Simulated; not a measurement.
# H6FeTl2, PBE: a self-consistent calculation at fixed positions

Program: an electronic-structure code (development build), plane waves with its own PAW datasets. The cell is a known structure type with other elements put in, at an estimated volume. It was generated, and needn't be a real material.

## Input

Lengths are in Å, energies in eV and positions fractional. Keys for the starting density, mixing and convergence are left out.

```yaml
crystal:
  lattice:
    - [0.0, 3.511116, 3.511116]
    - [3.511116, 0.0, 3.511116]
    - [3.511116, 3.511116, 0.0]
  atoms:
    - { symbol: H, position: [0.758, 0.242, 0.242] }
    - { symbol: H, position: [0.242, 0.758, 0.242] }
    - { symbol: H, position: [0.242, 0.758, 0.758] }
    - { symbol: H, position: [0.758, 0.242, 0.758] }
    - { symbol: H, position: [0.242, 0.242, 0.758] }
    - { symbol: H, position: [0.758, 0.758, 0.242] }
    - { symbol: Fe, position: [0.0, 0.0, 0.0] }
    - { symbol: Tl, position: [0.25, 0.25, 0.25] }
    - { symbol: Tl, position: [0.75, 0.75, 0.75] }
kpoints:
  mp_grid: { grid: [5, 5, 5], shift: [0.0, 0.0, 0.0] }
magnetization:
  spin_polarized: false
scf:
  occupations: { method: fermi_dirac }
  lower_state_search: "off"
hamiltonian:
  pseudopotentials: { kind: paw }
  xc: pbe
basis:
  ecutwfc: 420
```

## Result

- Free energy: -27460.5272 eV per cell, -3051.1697 eV per atom (its zero depends on the PAW datasets)
- Energy extrapolated to zero smearing: -27460.4702 eV per cell
- Valence electrons: 48
- k-points at the start of the run: 10
- Spin: not polarised

Electrons near each atom are the smooth valence density's integral over a sphere (radii in Å: H 0.66, Fe 1.40, Tl 1.40). The spheres may overlap, only waves up to 11 Å⁻¹ are summed, and the values aren't ionic charges.

| Atom | Electrons |
|---|---|
| H 1 | 0.62 |
| H 2 | 0.62 |
| H 3 | 0.62 |
| H 4 | 0.62 |
| H 5 | 0.62 |
| H 6 | 0.62 |
| Fe 7 | 16.17 |
| Tl 8 | 11.25 |
| Tl 9 | 11.25 |

Long-wave Fourier components of the smooth valence density, as its integral over the cell times exp(-iG·r), in electrons:

| h k l | d, Å | Re | Im |
|---|---|---|---|
| 0 0 1 | 4.054 | 13.5 | 0.00 |
| 0 1 0 | 4.054 | 13.5 | 0.00 |
| 1 0 0 | 4.054 | 13.5 | 0.00 |
| 1 1 1 | 4.054 | 13.5 | 0.00 |
| 0 1 1 | 3.511 | -2.15 | 0.00 |
| 1 0 1 | 3.511 | -2.15 | 0.00 |
| 1 1 0 | 3.511 | -2.15 | 0.00 |
| 0 1 -1 | 2.483 | 19.9 | 0.00 |
| 1 0 -1 | 2.483 | 19.9 | 0.00 |
| 1 1 2 | 2.483 | 19.9 | 0.00 |
| 1 2 1 | 2.483 | 19.9 | 0.00 |
| 1 -1 0 | 2.483 | 19.9 | 0.00 |
| 2 1 1 | 2.483 | 19.9 | 0.00 |
| 0 1 2 | 2.117 | 8.69 | 0.00 |

This state isn't known to be the ground state.
